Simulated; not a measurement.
# Lu2O6B2, a composed functional: a self-consistent calculation at fixed positions

Program: an electronic-structure code (development build), plane waves with its own PAW datasets. The cell is strained, with displaced atoms. It was generated, and needn't be a real material.

## Input

Lengths are in Å, energies in eV and positions fractional. Keys for the starting density, mixing and convergence are left out.

```yaml
crystal:
  lattice:
    - [2.382074, 4.092106, 0.093943]
    - [-2.500281, 4.160352, 0.003821]
    - [-2.361797, 1.471586, 5.229369]
  atoms:
    - { symbol: Lu, position: [0.009757, 0.003517, 0.993329] }
    - { symbol: Lu, position: [0.489312, 0.996331, 0.499883] }
    - { symbol: O, position: [0.989649, 0.771102, 0.747746] }
    - { symbol: O, position: [0.240474, 0.220377, 0.754194] }
    - { symbol: O, position: [0.520153, 0.499093, 0.752511] }
    - { symbol: O, position: [0.016776, 0.230274, 0.252317] }
    - { symbol: O, position: [0.758883, 0.754905, 0.261788] }
    - { symbol: O, position: [0.485793, 0.490546, 0.241993] }
    - { symbol: B, position: [0.258606, 0.500906, 0.73404] }
    - { symbol: B, position: [0.733789, 0.511779, 0.244321] }
kpoints:
  mp_grid: { grid: [5, 5, 4], shift: [0.0, 0.0, 0.0] }
magnetization:
  spin_polarized: false
scf:
  occupations: { method: gaussian, width: 0.0125 }
  lower_state_search: "off"
hamiltonian:
  pseudopotentials: { kind: paw }
  xc:
    exchange: { pbe: { weight: 1.0, kappa: 1.03, mu: 0.1859 } }
    correlation: pbesol
basis:
  ecutwfc: 420
```

## Result

- Free energy: -33133.3236 eV per cell, -3313.3324 eV per atom (its zero depends on the PAW datasets)
- Energy extrapolated to zero smearing: -33133.3236 eV per cell
- Valence electrons: 92
- k-points at the start of the run: 51
- Spin: not polarised

Electrons near each atom are the smooth valence density's integral over a sphere (radii in Å: Lu 1.40, O 0.95, B 1.15). The spheres may overlap, only waves up to 11 Å⁻¹ are summed, and the values aren't ionic charges.

| Atom | Electrons |
|---|---|
| Lu 1 | 23.19 |
| Lu 2 | 23.11 |
| O 3 | 5.95 |
| O 4 | 6.01 |
| O 5 | 6.07 |
| O 6 | 5.96 |
| O 7 | 6.03 |
| O 8 | 6.08 |
| B 9 | 6.23 |
| B 10 | 6.63 |

Long-wave Fourier components of the smooth valence density, as the integral over the cell of the density times exp(-iG·r), in electrons:

| h k l | d, Å | Re | Im |
|---|---|---|---|
| 0 0 1 | 5.254 | -0.20 | 0.85 |
| 0 1 1 | 4.085 | -0.46 | 0.24 |
| 1 0 0 | 4.055 | 0.43 | -2.55 |
| 1 1 0 | 3.966 | 0.68 | -4.11 |
| 0 1 0 | 3.775 | 27.5 | -0.11 |
| 1 1 1 | 3.691 | 28.4 | 1.18 |
| 1 0 -1 | 3.604 | 26.1 | -1.16 |
| 1 0 1 | 2.922 | 42.9 | 0.59 |
| 0 1 2 | 2.862 | 42.2 | 2.25 |
| 1 1 -1 | 2.815 | 41.7 | -1.11 |
| 0 0 2 | 2.627 | 4.78 | 1.63 |
| 0 1 -1 | 2.558 | -0.08 | -2.43 |
| 1 1 2 | 2.535 | -0.07 | -1.95 |
| 1 0 -2 | 2.458 | 0.07 | -3.49 |

This state isn't known to be the ground state.
